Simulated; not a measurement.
# NbF6Li2, PBE: a self-consistent calculation at fixed positions

Program: an electronic-structure code (development build), plane waves with its own PAW datasets. The cell is strained, with displaced atoms. It was generated, and needn't be a real material.

## Input

Lengths are in Å, energies in eV and positions fractional. Keys for the starting density, mixing and convergence are left out.

```yaml
crystal:
  lattice:
    - [2.360589, 4.099339, 0.0342]
    - [-2.55251, 4.210145, -0.002513]
    - [0.034152, 0.017018, 4.602687]
  atoms:
    - { symbol: Nb, position: [0.006282, 0.988607, 0.003173] }
    - { symbol: F, position: [0.316769, 0.673554, 0.255614] }
    - { symbol: F, position: [0.998678, 0.335176, 0.257374] }
    - { symbol: F, position: [0.663049, 0.00725, 0.254406] }
    - { symbol: F, position: [0.996273, 0.666584, 0.743933] }
    - { symbol: F, position: [0.672649, 0.322515, 0.73198] }
    - { symbol: F, position: [0.337533, 0.994811, 0.741851] }
    - { symbol: Li, position: [0.329066, 0.337169, 0.501197] }
    - { symbol: Li, position: [0.666855, 0.663029, 0.50068] }
kpoints:
  mp_grid: { grid: [4, 4, 4], shift: [0.0, 0.0, 0.0] }
magnetization:
  spin_polarized: false
scf:
  occupations: { method: fermi_dirac }
  lower_state_search: "off"
hamiltonian:
  pseudopotentials: { kind: paw }
  xc: pbe
basis:
  ecutwfc: 420
```

## Result

- Free energy: -9821.7739 eV per cell, -1091.3082 eV per atom (its zero depends on the PAW datasets)
- Energy extrapolated to zero smearing: -9821.6510 eV per cell
- Valence electrons: 61
- k-points at the start of the run: 36
- Spin: not polarised

Electrons near each atom are the smooth valence density's integral over a sphere (radii in Å: Nb 1.40, F 0.96, Li 1.40). The spheres may overlap, only waves up to 11 Å⁻¹ are summed, and the values aren't ionic charges.

| Atom | Electrons |
|---|---|
| Nb 1 | 11.76 |
| F 2 | 6.77 |
| F 3 | 6.74 |
| F 4 | 6.77 |
| F 5 | 6.75 |
| F 6 | 6.74 |
| F 7 | 6.76 |
| Li 8 | 3.86 |
| Li 9 | 3.78 |

Long-wave Fourier components of the smooth valence density, as its integral over the cell times exp(-iG·r), in electrons:

| h k l | d, Å | Re | Im |
|---|---|---|---|
| 0 0 1 | 4.602 | 2.74 | -0.16 |
| 0 1 0 | 4.313 | 7.06 | 0.47 |
| 1 1 0 | 4.151 | 6.53 | 0.79 |
| 1 0 0 | 4.143 | 7.07 | -0.31 |
| 0 1 -1 | 3.161 | 9.22 | 0.91 |
| 0 1 1 | 3.133 | 8.88 | 0.97 |
| 1 0 1 | 3.105 | 8.22 | -1.04 |
| 1 1 1 | 3.095 | 8.59 | 0.04 |
| 1 1 -1 | 3.070 | 7.95 | 0.69 |
| 1 0 -1 | 3.054 | 9.27 | -0.02 |
| 1 2 0 | 2.459 | -4.93 | 0.37 |
| 1 -1 0 | 2.454 | -7.43 | -0.81 |
| 2 1 0 | 2.365 | -5.13 | -0.34 |
| 0 0 2 | 2.301 | -19.3 | -1.09 |

This state isn't known to be the ground state.
